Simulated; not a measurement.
# SbMn2Li3O6, PBE: a self-consistent calculation at fixed positions

Program: an electronic-structure code (development build), plane waves with its own PAW datasets. The cell is a known structure type with other elements put in, at an estimated volume. It was generated, and needn't be a real material.

## Input

Lengths are in Å, energies in eV and positions fractional. Keys for the starting density, mixing and convergence are left out.

```yaml
crystal:
  lattice:
    - [2.54296786, 4.40072091, 0.0]
    - [2.54296786, -4.40072091, 0.0]
    - [1.70048993, 0.0, -5.1297831]
  symmetry: { detect: false, time_reversal: true }
  atoms:
    - { symbol: Sb, position: [0.0, 0.0, 0.0] }
    - { symbol: Mn, position: [0.6675, 0.3325, 0.0], spin: 4.5 }
    - { symbol: Mn, position: [0.3325, 0.6675, 0.0], spin: 4.5 }
    - { symbol: Li, position: [0.5, 0.5, 0.5] }
    - { symbol: Li, position: [0.8315, 0.1685, 0.5] }
    - { symbol: Li, position: [0.1685, 0.8315, 0.5] }
    - { symbol: O, position: [0.6185, 0.9303, 0.2103] }
    - { symbol: O, position: [0.0697, 0.3815, 0.7897] }
    - { symbol: O, position: [0.3815, 0.0697, 0.7897] }
    - { symbol: O, position: [0.9303, 0.6185, 0.2103] }
    - { symbol: O, position: [0.7499, 0.7499, 0.8031] }
    - { symbol: O, position: [0.2501, 0.2501, 0.1969] }
kpoints:
  mp_grid: { grid: [4, 4, 4], shift: [0.0, 0.0, 0.5] }
magnetization:
  spin_polarized: true
scf:
  occupations: { method: fermi_dirac }
  lower_state_search: standard
hamiltonian:
  pseudopotentials: { kind: paw }
  xc: pbe
basis:
  ecutwfc: 420
```

## Result

- Free energy: -18303.0640 eV per cell, -1525.2553 eV per atom (its zero depends on the PAW datasets)
- Energy extrapolated to zero smearing: -18303.0596 eV per cell
- Valence electrons: 90
- k-points at the start of the run: 32
- Spin: collinear
- Total spin moment of the cell: about 0.0 μB

Electrons near each atom are the smooth valence density's integral over a sphere (radii in Å: Sb 1.40, Mn 1.40, Li 1.40, O 0.95). The spheres may overlap, only waves up to 11 Å⁻¹ are summed, and the values aren't ionic charges. The spin moments are the program's own, from other spheres that don't overlap.

| Atom | Electrons | Spin moment, μB |
|---|---|---|
| Sb 1 | 14.81 | 0.00 |
| Mn 2 | 15.03 | 3.82 |
| Mn 3 | 15.03 | -3.82 |
| Li 4 | 2.90 | 0.00 |
| Li 5 | 2.86 | 0.00 |
| Li 6 | 2.86 | 0.00 |
| O 7 | 5.83 | 0.00 |
| O 8 | 5.83 | 0.00 |
| O 9 | 5.83 | 0.00 |
| O 10 | 5.83 | 0.00 |
| O 11 | 5.85 | 0.00 |
| O 12 | 5.85 | 0.00 |

Long-wave Fourier components of the smooth valence density, as its integral over the cell times exp(-iG·r), in electrons:

| h k l | d, Å | Re | Im |
|---|---|---|---|
| 0 0 1 | 5.130 | 39.7 | 0.00 |
| 1 -1 0 | 4.401 | 1.10 | 0.00 |
| 0 1 0 | 4.233 | 0.62 | 0.00 |
| 1 0 0 | 4.233 | 0.62 | 0.00 |
| 0 1 1 | 3.823 | 0.43 | 0.00 |
| 1 0 1 | 3.823 | 0.43 | 0.00 |
| 1 -1 1 | 3.340 | -0.36 | 0.00 |
| 1 -1 -1 | 3.340 | -0.36 | 0.00 |
| 0 1 -1 | 2.896 | -2.31 | 0.00 |
| 1 0 -1 | 2.896 | -2.31 | 0.00 |
| 0 0 2 | 2.565 | 11.0 | 0.00 |
| 0 1 2 | 2.524 | -3.65 | 0.00 |
| 1 0 2 | 2.524 | -3.65 | 0.00 |
| 1 1 1 | 2.509 | 19.3 | 0.00 |

This state isn't known to be the ground state.
